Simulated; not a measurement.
# ReTi, PBE: a self-consistent calculation at fixed positions

Program: an electronic-structure code (development build), plane waves with its own PAW datasets. The cell is strained, with displaced atoms. It was generated, and needn't be a real material.

## Input

Lengths are in Å, energies in eV and positions fractional. Keys for the starting density, mixing and convergence are left out.

```yaml
crystal:
  lattice:
    - [3.197049, 0.061058, -0.056841]
    - [0.061058, 3.267413, -0.091512]
    - [-0.056841, -0.091512, 3.151677]
  atoms:
    - { symbol: Re, position: [0.0349, 0.006446, 0.984094] }
    - { symbol: Ti, position: [0.492976, 0.509116, 0.503324] }
kpoints:
  mp_grid: { grid: [6, 6, 6], shift: [0.5, 0.5, 0.5] }
magnetization:
  spin_polarized: false
scf:
  occupations: { method: fermi_dirac }
  lower_state_search: "off"
hamiltonian:
  pseudopotentials: { kind: paw }
  xc: pbe
basis:
  ecutwfc: 420
```

## Result

- Free energy: -13368.2560 eV per cell, -6684.1280 eV per atom (its zero depends on the PAW datasets)
- Energy extrapolated to zero smearing: -13368.2255 eV per cell
- Valence electrons: 27
- k-points at the start of the run: 108
- Spin: not polarised

Electrons near each atom are the smooth valence density's integral over a sphere (radii in Å: Re 1.40, Ti 1.40). The spheres may overlap, only waves up to 11 Å⁻¹ are summed, and the values aren't ionic charges.

| Atom | Electrons |
|---|---|
| Re 1 | 13.59 |
| Ti 2 | 11.14 |

Long-wave Fourier components of the smooth valence density, as its integral over the cell times exp(-iG·r), in electrons:

| h k l | d, Å | Re | Im |
|---|---|---|---|
| 0 1 0 | 3.262 | 1.17 | 0.09 |
| 1 0 0 | 3.194 | 0.89 | -2.27 |
| 0 0 1 | 3.147 | 1.02 | 1.03 |
| 0 1 -1 | 2.331 | 11.6 | -1.03 |
| 1 1 0 | 2.325 | 11.4 | -1.58 |
| 1 0 -1 | 2.281 | 11.0 | -1.42 |
| 1 -1 0 | 2.242 | 10.8 | -0.42 |
| 1 0 1 | 2.204 | 10.7 | -0.51 |
| 0 1 1 | 2.204 | 10.7 | -0.10 |
| 1 1 -1 | 1.930 | -0.63 | -1.52 |
| 1 -1 1 | 1.838 | -0.47 | -0.64 |
| 1 1 1 | 1.814 | -0.54 | -0.44 |
| 1 -1 -1 | 1.813 | -0.60 | -1.50 |
| 0 2 0 | 1.631 | 6.31 | -0.63 |

This state isn't known to be the ground state.
